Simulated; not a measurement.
# CePd3B, r2SCAN: a self-consistent calculation at fixed positions

Program: an electronic-structure code (development build), plane waves with its own PAW datasets. The cell matches entry 1511029 of the Crystallography Open Database, at 1.043 times its volume per atom.

## Input

Lengths are in Å, energies in eV and positions fractional. Keys for the starting density, mixing and convergence are left out.

```yaml
crystal:
  lattice:
    - [4.26495096, 0.0, 0.0]
    - [0.0, 4.26495096, 0.0]
    - [0.0, 0.0, 4.26495096]
  atoms:
    - { symbol: Ce, position: [0.0, 0.0, 0.0] }
    - { symbol: Pd, position: [0.0, 0.5, 0.5] }
    - { symbol: Pd, position: [0.5, 0.0, 0.5] }
    - { symbol: Pd, position: [0.5, 0.5, 0.0] }
    - { symbol: B, position: [0.5, 0.5, 0.5] }
kpoints:
  mp_grid: { grid: [4, 4, 4], shift: [0.5, 0.5, 0.5] }
magnetization:
  spin_polarized: true
scf:
  occupations: { method: fermi_dirac }
hamiltonian:
  pseudopotentials: { kind: paw }
  xc: r2scan
basis:
  ecutwfc: 500
```

## Result

- Free energy: -27706.0224 eV per cell, -5541.2045 eV per atom (its zero depends on the PAW datasets)
- Energy extrapolated to zero smearing: -27705.9399 eV per cell
- Valence electrons: 69
- k-points at the start of the run: 32 (the crystal's symmetry wasn't imposed)
- Spin: collinear
- Total spin moment of the cell: about 1.1 μB

Electrons near each atom are the smooth valence density's integral over a sphere (radii in Å: Ce 1.40, Pd 1.40, B 1.15). The spheres may overlap, only waves up to 11 Å⁻¹ are summed, and the values aren't ionic charges. The spin moments are the program's own, from other spheres that don't overlap.

| Atom | Electrons | Spin moment, μB |
|---|---|---|
| Ce 1 | 9.40 | 0.93 |
| Pd 2 | 17.61 | 0.00 |
| Pd 3 | 17.61 | 0.01 |
| Pd 4 | 17.61 | 0.01 |
| B 5 | 3.17 | 0.01 |

Long-wave Fourier components of the smooth valence density, as its integral over the cell times exp(-iG·r), in electrons:

| h k l | d, Å | Re | Im |
|---|---|---|---|
| 0 0 1 | 4.265 | -9.24 | 0.00 |
| 0 1 0 | 4.265 | -9.24 | 0.00 |
| 1 0 0 | 4.265 | -9.24 | 0.00 |
| 0 1 1 | 3.016 | -5.79 | 0.00 |
| 0 1 -1 | 3.016 | -5.79 | 0.00 |
| 1 0 1 | 3.016 | -5.77 | 0.00 |
| 1 0 -1 | 3.016 | -5.77 | 0.00 |
| 1 1 0 | 3.016 | -5.77 | 0.00 |
| 1 -1 0 | 3.016 | -5.77 | 0.00 |
| 1 1 1 | 2.462 | 31.2 | 0.00 |
| 1 1 -1 | 2.462 | 31.2 | 0.00 |
| 1 -1 1 | 2.462 | 31.2 | 0.00 |
| 1 -1 -1 | 2.462 | 31.2 | 0.00 |
| 0 0 2 | 2.132 | 26.9 | 0.00 |

This state isn't known to be the ground state. An open f shell has many self-consistent states, and a run often ends in a higher one.
